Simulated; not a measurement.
# MnCa7S8, r2SCAN: a self-consistent calculation at fixed positions

Program: an electronic-structure code (development build), plane waves with its own PAW datasets. The cell is a crystal's, with a point defect. It was generated, and needn't be a real material.

## Input

Lengths are in Å, energies in eV and positions fractional. Keys for the starting density, mixing and convergence are left out.

```yaml
crystal:
  lattice:
    - [0.0, 5.67051808, 5.67051808]
    - [5.67051808, 0.0, 5.67051808]
    - [5.67051808, 5.67051808, 0.0]
  atoms:
    - { symbol: Mn, position: [0.0, 0.0, 0.0], spin: 4.0 }
    - { symbol: Ca, position: [0.0, 0.0, 0.5] }
    - { symbol: Ca, position: [0.0, 0.5, 0.0] }
    - { symbol: Ca, position: [0.0, 0.5, 0.5] }
    - { symbol: Ca, position: [0.5, 0.0, 0.0] }
    - { symbol: Ca, position: [0.5, 0.0, 0.5] }
    - { symbol: Ca, position: [0.5, 0.5, 0.0] }
    - { symbol: Ca, position: [0.5, 0.5, 0.5] }
    - { symbol: S, position: [0.25, 0.25, 0.25] }
    - { symbol: S, position: [0.25, 0.25, 0.75] }
    - { symbol: S, position: [0.25, 0.75, 0.25] }
    - { symbol: S, position: [0.25, 0.75, 0.75] }
    - { symbol: S, position: [0.75, 0.25, 0.25] }
    - { symbol: S, position: [0.75, 0.25, 0.75] }
    - { symbol: S, position: [0.75, 0.75, 0.25] }
    - { symbol: S, position: [0.75, 0.75, 0.75] }
kpoints:
  mp_grid: { grid: [3, 3, 3], shift: [0.0, 0.0, 0.0] }
magnetization:
  spin_polarized: true
scf:
  occupations: { method: fermi_dirac }
hamiltonian:
  pseudopotentials: { kind: paw }
  xc: r2scan
basis:
  ecutwfc: 500
total_charge: 1
```

## Result

- Free energy: -23944.1518 eV per cell, -1496.5095 eV per atom (its zero depends on the PAW datasets)
- Energy extrapolated to zero smearing: -23944.0715 eV per cell
- Valence electrons: 132
- k-points at the start of the run: 4
- Spin: collinear
- Total spin moment of the cell: about 4.3 μB

Electrons near each atom are the smooth valence density's integral over a sphere (radii in Å: Mn 1.40, Ca 1.40, S 1.32). The spheres may overlap, only waves up to 11 Å⁻¹ are summed, and the values aren't ionic charges. The spin moments are the program's own, from other spheres that don't overlap.

| Atom | Electrons | Spin moment, μB |
|---|---|---|
| Mn 1 | 13.50 | 4.48 |
| Ca 2 | 8.43 | 0.00 |
| Ca 3 | 8.43 | 0.00 |
| Ca 4 | 8.43 | 0.00 |
| Ca 5 | 8.43 | 0.00 |
| Ca 6 | 8.43 | 0.00 |
| Ca 7 | 8.43 | 0.00 |
| Ca 8 | 8.42 | 0.00 |
| S 9 | 5.40 | -0.01 |
| S 10 | 5.35 | -0.05 |
| S 11 | 5.35 | -0.05 |
| S 12 | 5.35 | -0.05 |
| S 13 | 5.35 | -0.05 |
| S 14 | 5.35 | -0.05 |
| S 15 | 5.35 | -0.05 |
| S 16 | 5.40 | -0.01 |

Long-wave Fourier components of the smooth valence density, as its integral over the cell times exp(-iG·r), in electrons:

| h k l | d, Å | Re | Im |
|---|---|---|---|
| 0 0 1 | 6.548 | 5.05 | 0.00 |
| 0 1 0 | 6.548 | 5.05 | 0.00 |
| 1 0 0 | 6.548 | 5.05 | 0.00 |
| 1 1 1 | 6.548 | 5.05 | 0.00 |
| 0 1 1 | 5.670 | 4.89 | 0.00 |
| 1 0 1 | 5.670 | 4.89 | 0.00 |
| 1 1 0 | 5.670 | 4.89 | 0.00 |
| 0 1 -1 | 4.010 | 4.90 | 0.00 |
| 1 0 -1 | 4.010 | 4.90 | 0.00 |
| 1 1 2 | 4.010 | 4.90 | 0.00 |
| 1 2 1 | 4.010 | 4.90 | 0.00 |
| 1 -1 0 | 4.010 | 4.90 | 0.00 |
| 2 1 1 | 4.010 | 4.90 | 0.00 |
| 0 1 2 | 3.420 | 4.79 | 0.00 |

This state isn't known to be the ground state.
